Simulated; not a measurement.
# Si8Ir8, r2SCAN: a self-consistent calculation at fixed positions

Program: an electronic-structure code (development build), plane waves with its own PAW datasets. The cell is a known structure type with other elements put in, then strained and with its atoms displaced. It was generated, and needn't be a real material.

## Input

Lengths are in Å, energies in eV and positions fractional. Keys for the starting density, mixing and convergence are left out.

```yaml
crystal:
  lattice:
    - [-0.005296, 5.93716, -0.015274]
    - [5.511799, -2.973497, 0.012478]
    - [-0.642086, 2.991887, -8.882854]
  atoms:
    - { symbol: Si, position: [0.356919, 0.933123, 0.811247] }
    - { symbol: Si, position: [0.231215, 0.561425, 0.686023] }
    - { symbol: Si, position: [0.644078, 0.059755, 0.194522] }
    - { symbol: Si, position: [0.775215, 0.433946, 0.311252] }
    - { symbol: Si, position: [0.133341, 0.842394, 0.640588] }
    - { symbol: Si, position: [0.939365, 0.667148, 0.851864] }
    - { symbol: Si, position: [0.870833, 0.15432, 0.350592] }
    - { symbol: Si, position: [0.067499, 0.341959, 0.13896] }
    - { symbol: Ir, position: [0.691927, 0.344508, 0.645322] }
    - { symbol: Ir, position: [0.992562, 0.159791, 0.856558] }
    - { symbol: Ir, position: [0.314485, 0.653491, 0.359463] }
    - { symbol: Ir, position: [0.018748, 0.847289, 0.138328] }
    - { symbol: Ir, position: [0.479782, 0.693171, 0.951063] }
    - { symbol: Ir, position: [0.721123, 0.806651, 0.546287] }
    - { symbol: Ir, position: [0.550963, 0.316652, 0.033744] }
    - { symbol: Ir, position: [0.28011, 0.194947, 0.460661] }
kpoints:
  mp_grid: { grid: [4, 4, 2], shift: [0.5, 0.5, 0.5] }
magnetization:
  spin_polarized: false
scf:
  occupations: { method: gaussian, width: 0.0983 }
  lower_state_search: "off"
hamiltonian:
  pseudopotentials: { kind: paw }
  xc: r2scan
basis:
  ecutwfc: 500
```

## Result

- Free energy: -100684.4078 eV per cell, -6292.7755 eV per atom (its zero depends on the PAW datasets)
- Energy extrapolated to zero smearing: -100684.3779 eV per cell
- Valence electrons: 168
- k-points at the start of the run: 16
- Spin: not polarised

Electrons near each atom are the smooth valence density's integral over a sphere (radii in Å: Si 1.40, Ir 1.40). The spheres may overlap, only waves up to 11 Å⁻¹ are summed, and the values aren't ionic charges.

| Atom | Electrons |
|---|---|
| Si 1 | 3.72 |
| Si 2 | 3.72 |
| Si 3 | 3.74 |
| Si 4 | 3.73 |
| Si 5 | 3.79 |
| Si 6 | 3.91 |
| Si 7 | 3.84 |
| Si 8 | 3.76 |
| Ir 9 | 15.56 |
| Ir 10 | 15.58 |
| Ir 11 | 15.57 |
| Ir 12 | 15.56 |
| Ir 13 | 15.65 |
| Ir 14 | 15.64 |
| Ir 15 | 15.62 |
| Ir 16 | 15.64 |

Long-wave Fourier components of the smooth valence density, as the integral over the cell of the density times exp(-iG·r), in electrons:

| h k l | d, Å | Re | Im |
|---|---|---|---|
| 0 0 1 | 8.875 | 0.25 | 2.70 |
| 0 1 0 | 5.495 | -1.06 | -0.02 |
| 1 -1 1 | 5.068 | -6.33 | -0.39 |
| 1 0 0 | 5.050 | -9.27 | 1.73 |
| 1 0 1 | 4.968 | -15.7 | 1.36 |
| 1 -1 0 | 4.961 | 17.7 | 0.18 |
| 0 1 -1 | 4.832 | -11.8 | 0.42 |
| 0 1 1 | 4.527 | 12.3 | -0.44 |
| 0 0 2 | 4.437 | 25.7 | 1.17 |
| 1 -1 2 | 3.995 | -16.7 | -0.98 |
| 1 0 -1 | 3.974 | 19.6 | 2.81 |
| 1 0 2 | 3.857 | 3.04 | -1.93 |
| 1 -1 -1 | 3.843 | 4.97 | -2.09 |
| 0 1 -2 | 3.582 | -1.30 | 1.19 |

This state isn't known to be the ground state.
